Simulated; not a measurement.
# Ge8Lu4Pd7, a composed functional: a self-consistent calculation at fixed positions

Program: an electronic-structure code (development build), plane waves with its own PAW datasets. The cell is a crystal's, with a point defect. It was generated, and needn't be a real material.

## Input

Lengths are in Å, energies in eV and positions fractional. Keys for the starting density, mixing and convergence are left out.

```yaml
crystal:
  lattice:
    - [2.136621, 6.383625, 5.060726]
    - [6.389575, -2.124329, 5.064785]
    - [2.13102, 2.131673, -5.063162]
  atoms:
    - { symbol: Ge, position: [0.184227, 0.095578, 0.571513] }
    - { symbol: Ge, position: [0.213569, 0.567796, 0.025619] }
    - { symbol: Ge, position: [0.700347, 0.347114, 0.262336] }
    - { symbol: Ge, position: [0.691246, 0.842013, 0.772944] }
    - { symbol: Ge, position: [0.287566, 0.178012, 0.228161] }
    - { symbol: Ge, position: [0.273058, 0.695334, 0.703322] }
    - { symbol: Ge, position: [0.829344, 0.391358, 0.974527] }
    - { symbol: Ge, position: [0.831759, 0.884568, 0.489424] }
    - { symbol: Lu, position: [0.003997, 0.005293, 0.013239] }
    - { symbol: Lu, position: [0.031067, 0.489047, 0.493875] }
    - { symbol: Lu, position: [0.490769, 0.215334, 0.738676] }
    - { symbol: Lu, position: [0.522143, 0.73516, 0.238263] }
    - { symbol: Pd, position: [0.388088, 0.916355, 0.817203] }
    - { symbol: Pd, position: [0.878311, 0.198011, 0.537142] }
    - { symbol: Pd, position: [0.914139, 0.698971, 0.054691] }
    - { symbol: Pd, position: [0.088678, 0.322905, 0.918076] }
    - { symbol: Pd, position: [0.107326, 0.794664, 0.405087] }
    - { symbol: Pd, position: [0.606016, 0.101123, 0.216] }
    - { symbol: Pd, position: [0.605485, 0.582779, 0.693428] }
kpoints:
  mp_grid: { grid: [3, 3, 3], shift: [0.5, 0.5, 0.0] }
magnetization:
  spin_polarized: false
scf:
  occupations: { method: fermi_dirac }
  lower_state_search: "off"
hamiltonian:
  pseudopotentials: { kind: paw }
  xc: { exchange: { pbe: 0.71, rpbe: 0.29 }, correlation: pbesol }
basis:
  ecutwfc: 420
```

## Result

- Free energy: -142315.8021 eV per cell, -7490.3054 eV per atom (its zero depends on the PAW datasets)
- Energy extrapolated to zero smearing: -142315.6594 eV per cell
- Valence electrons: 338
- k-points at the start of the run: 14
- Spin: not polarised

Electrons near each atom are the smooth valence density's integral over a sphere (radii in Å: Ge 1.40, Lu 1.40, Pd 1.40). The spheres may overlap, only waves up to 11 Å⁻¹ are summed, and the values aren't ionic charges.

| Atom | Electrons |
|---|---|
| Ge 1 | 13.34 |
| Ge 2 | 13.18 |
| Ge 3 | 13.29 |
| Ge 4 | 13.29 |
| Ge 5 | 13.03 |
| Ge 6 | 13.38 |
| Ge 7 | 13.59 |
| Ge 8 | 13.34 |
| Lu 9 | 22.78 |
| Lu 10 | 22.75 |
| Lu 11 | 22.71 |
| Lu 12 | 22.67 |
| Pd 13 | 17.61 |
| Pd 14 | 17.51 |
| Pd 15 | 17.53 |
| Pd 16 | 17.89 |
| Pd 17 | 17.77 |
| Pd 18 | 17.36 |
| Pd 19 | 17.40 |

Long-wave Fourier components of the smooth valence density, as its integral over the cell times exp(-iG·r), in electrons:

| h k l | d, Å | Re | Im |
|---|---|---|---|
| 1 0 0 | 7.845 | 21.7 | 4.66 |
| 0 1 0 | 7.484 | 13.1 | 5.15 |
| 1 1 0 | 6.639 | -9.61 | -11.5 |
| 0 0 1 | 5.552 | 4.35 | 12.3 |
| 0 1 -1 | 5.291 | -4.70 | 0.62 |
| 1 1 -1 | 5.063 | -18.6 | 4.06 |
| 1 -1 0 | 4.687 | -18.4 | 1.73 |
| 1 0 -1 | 4.605 | -15.7 | 9.57 |
| 1 0 1 | 4.462 | 11.9 | -14.3 |
| 2 1 0 | 4.082 | 6.82 | 22.6 |
| 1 2 0 | 3.927 | 11.0 | 21.2 |
| 0 1 1 | 3.926 | 6.72 | -1.94 |
| 1 -1 1 | 3.924 | 6.24 | 5.62 |
| 2 0 0 | 3.922 | 34.3 | -24.6 |

This state isn't known to be the ground state.
